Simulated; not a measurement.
# Si2Zr2P2, r2SCAN: a self-consistent calculation at fixed positions

Program: an electronic-structure code (development build), plane waves with its own PAW datasets. The cell is a known structure type with other elements put in, then strained and with its atoms displaced. It was generated, and needn't be a real material.

## Input

Lengths are in Å, energies in eV and positions fractional. Keys for the starting density, mixing and convergence are left out.

```yaml
crystal:
  lattice:
    - [3.294585, 0.00916, 0.003599]
    - [0.00916, 3.288959, 0.009016]
    - [0.00926, 0.023197, 8.455586]
  atoms:
    - { symbol: Si, position: [0.044984, 0.041706, 0.964992] }
    - { symbol: Si, position: [0.497819, 0.488093, 0.00458] }
    - { symbol: Zr, position: [0.96772, 0.549667, 0.212769] }
    - { symbol: Zr, position: [0.474589, 0.003073, 0.773992] }
    - { symbol: P, position: [0.972366, 0.488271, 0.620715] }
    - { symbol: P, position: [0.454203, 0.0563, 0.345781] }
kpoints:
  mp_grid: { grid: [6, 6, 2], shift: [0.0, 0.5, 0.5] }
magnetization:
  spin_polarized: false
scf:
  occupations: { method: fermi_dirac }
  lower_state_search: "off"
hamiltonian:
  pseudopotentials: { kind: paw }
  xc: r2scan
basis:
  ecutwfc: 500
```

## Result

- Free energy: -11185.6185 eV per cell, -1864.2698 eV per atom (its zero depends on the PAW datasets)
- Energy extrapolated to zero smearing: -11185.5724 eV per cell
- Valence electrons: 42
- k-points at the start of the run: 36
- Spin: not polarised

Electrons near each atom are the smooth valence density's integral over a sphere (radii in Å: Si 1.40, Zr 1.40, P 1.39). The spheres may overlap, only waves up to 11 Å⁻¹ are summed, and the values aren't ionic charges.

| Atom | Electrons |
|---|---|
| Si 1 | 4.67 |
| Si 2 | 4.52 |
| Zr 3 | 10.64 |
| Zr 4 | 10.80 |
| P 5 | 4.47 |
| P 6 | 4.62 |

Long-wave Fourier components of the smooth valence density, as its integral over the cell times exp(-iG·r), in electrons:

| h k l | d, Å | Re | Im |
|---|---|---|---|
| 0 0 1 | 8.456 | 5.24 | 0.22 |
| 0 0 2 | 4.228 | -12.0 | -0.62 |
| 1 0 0 | 3.295 | -0.11 | -0.45 |
| 0 1 0 | 3.289 | 0.18 | 0.47 |
| 1 0 1 | 3.072 | 1.64 | -8.97 |
| 0 1 1 | 3.071 | 1.45 | 9.81 |
| 1 0 -1 | 3.067 | -1.50 | 8.57 |
| 0 1 -1 | 3.059 | -1.72 | -8.88 |
| 0 0 3 | 2.818 | -1.96 | 0.59 |
| 0 1 2 | 2.603 | 0.00 | 5.06 |
| 1 0 2 | 2.601 | 2.11 | -5.88 |
| 1 0 -2 | 2.596 | -0.64 | 5.43 |
| 0 1 -2 | 2.589 | -2.22 | -7.61 |
| 1 1 0 | 2.334 | -9.02 | -0.46 |

This state isn't known to be the ground state.
